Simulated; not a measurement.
# H2Al2Sr, PBE: a self-consistent calculation at fixed positions

Program: an electronic-structure code (development build), plane waves with its own PAW datasets. The cell matches entry 1521079 of the Crystallography Open Database, at 0.998 times its volume per atom.

## Input

Lengths are in Å, energies in eV and positions fractional. Keys for the starting density, mixing and convergence are left out.

```yaml
crystal:
  lattice:
    - [2.261054, 3.916256, 0.0]
    - [-2.261054, 3.916256, 0.0]
    - [0.0, 0.0, 4.71807]
  atoms:
    - { symbol: H, position: [0.3333, 0.3334, 0.0976] }
    - { symbol: H, position: [0.6667, 0.6666, 0.9024] }
    - { symbol: Al, position: [0.3333, 0.3334, 0.4589] }
    - { symbol: Al, position: [0.6667, 0.6666, 0.5411] }
    - { symbol: Sr, position: [0.0, 0.0, 0.0] }
kpoints:
  mp_grid: { grid: [5, 5, 4], shift: [0.0, 0.0, 0.5] }
magnetization:
  spin_polarized: false
scf:
  occupations: { method: fermi_dirac }
  lower_state_search: "off"
hamiltonian:
  pseudopotentials: { kind: paw }
  xc: pbe
basis:
  ecutwfc: 420
```

## Result

- Free energy: -4652.4576 eV per cell, -930.4915 eV per atom (its zero depends on the PAW datasets)
- Energy extrapolated to zero smearing: -4652.4503 eV per cell
- Valence electrons: 18
- k-points at the start of the run: 30
- Spin: not polarised

Electrons near each atom are the smooth valence density's integral over a sphere (radii in Å: H 0.66, Al 1.40, Sr 1.40). The spheres may overlap, only waves up to 11 Å⁻¹ are summed, and the values aren't ionic charges.

| Atom | Electrons |
|---|---|
| H 1 | 0.67 |
| H 2 | 0.67 |
| Al 3 | 2.21 |
| Al 4 | 2.21 |
| Sr 5 | 8.02 |

Long-wave Fourier components of the smooth valence density, as its integral over the cell times exp(-iG·r), in electrons:

| h k l | d, Å | Re | Im |
|---|---|---|---|
| 0 0 1 | 4.718 | 5.17 | 0.00 |
| 0 1 0 | 3.916 | 4.01 | 0.00 |
| 1 1 0 | 3.916 | 4.01 | 0.00 |
| 1 0 0 | 3.916 | 4.01 | 0.00 |
| 0 1 1 | 3.013 | 3.54 | 0.00 |
| 0 1 -1 | 3.013 | 5.52 | 0.00 |
| 1 0 1 | 3.013 | 3.54 | 0.00 |
| 1 0 -1 | 3.013 | 5.52 | 0.00 |
| 1 1 1 | 3.013 | 5.52 | 0.00 |
| 1 1 -1 | 3.013 | 3.54 | 0.00 |
| 0 0 2 | 2.359 | 3.90 | 0.00 |
| 1 2 0 | 2.261 | 4.01 | 0.00 |
| 1 -1 0 | 2.261 | 4.01 | 0.00 |
| 2 1 0 | 2.261 | 4.01 | 0.00 |

This state isn't known to be the ground state.
